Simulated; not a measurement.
# S2Cd8Mn2, PBE: a self-consistent calculation at fixed positions

Program: an electronic-structure code (development build), plane waves with its own PAW datasets. The cell is disordered. It was generated, and needn't be a real material.

## Input

Lengths are in Å, energies in eV and positions fractional. Keys for the starting density, mixing and convergence are left out.

```yaml
crystal:
  lattice:
    - [5.263259, 0.996682, 0.177427]
    - [0.723277, 7.448329, 0.266728]
    - [0.87203, 0.216329, 7.824131]
  atoms:
    - { symbol: S, position: [0.23432, 0.603521, 0.222154] }
    - { symbol: S, position: [0.221457, 0.720404, 0.588538] }
    - { symbol: Cd, position: [0.102442, 0.397781, 0.513362] }
    - { symbol: Cd, position: [0.295506, 0.273496, 0.056127] }
    - { symbol: Cd, position: [0.935413, 0.577334, 0.861048] }
    - { symbol: Cd, position: [0.440998, 0.855112, 0.012968] }
    - { symbol: Mn, position: [0.557589, 0.409793, 0.723131] }
    - { symbol: Mn, position: [0.746475, 0.560548, 0.24518] }
    - { symbol: Cd, position: [0.048607, 0.109993, 0.799329] }
    - { symbol: Cd, position: [0.659146, 0.958001, 0.651484] }
    - { symbol: Cd, position: [0.785109, 0.151815, 0.23498] }
    - { symbol: Cd, position: [0.310612, 0.009975, 0.370454] }
kpoints:
  mp_grid: { grid: [4, 3, 3], shift: [0.5, 0.0, 0.5] }
magnetization:
  spin_polarized: false
scf:
  occupations: { method: fermi_dirac, width: 0.1034 }
  lower_state_search: "off"
hamiltonian:
  pseudopotentials: { kind: paw }
  xc: pbe
basis:
  ecutwfc: 420
```

## Result

- Free energy: -75630.3547 eV per cell, -6302.5296 eV per atom (its zero depends on the PAW datasets)
- Energy extrapolated to zero smearing: -75629.9713 eV per cell
- Valence electrons: 202
- k-points at the start of the run: 18
- Spin: not polarised

Electrons near each atom are the smooth valence density's integral over a sphere (radii in Å: S 1.32, Cd 1.40, Mn 1.40). The spheres may overlap, only waves up to 11 Å⁻¹ are summed, and the values aren't ionic charges.

| Atom | Electrons |
|---|---|
| S 1 | 5.15 |
| S 2 | 5.13 |
| Cd 3 | 18.66 |
| Cd 4 | 18.67 |
| Cd 5 | 18.65 |
| Cd 6 | 18.66 |
| Mn 7 | 13.86 |
| Mn 8 | 13.88 |
| Cd 9 | 18.64 |
| Cd 10 | 18.59 |
| Cd 11 | 18.62 |
| Cd 12 | 18.67 |

Long-wave Fourier components of the smooth valence density, as its integral over the cell times exp(-iG·r), in electrons:

| h k l | d, Å | Re | Im |
|---|---|---|---|
| 0 0 1 | 7.786 | 7.81 | 6.13 |
| 0 1 0 | 7.182 | 8.81 | -23.3 |
| 0 1 1 | 5.371 | -8.79 | -0.19 |
| 0 1 -1 | 5.192 | 3.14 | 9.11 |
| 1 0 0 | 5.099 | 1.93 | -7.40 |
| 1 1 0 | 4.829 | -34.3 | -23.3 |
| 1 0 1 | 4.549 | -12.8 | 11.0 |
| 1 1 1 | 4.405 | -13.5 | -13.0 |
| 1 0 -1 | 4.029 | -1.66 | -14.2 |
| 0 0 2 | 3.893 | -18.9 | -2.19 |
| 1 1 -1 | 3.857 | 9.53 | -5.87 |
| 1 -1 0 | 3.706 | -11.7 | 8.07 |
| 0 2 0 | 3.591 | 31.0 | -4.32 |
| 0 1 2 | 3.472 | -9.86 | 10.4 |

This state isn't known to be the ground state.
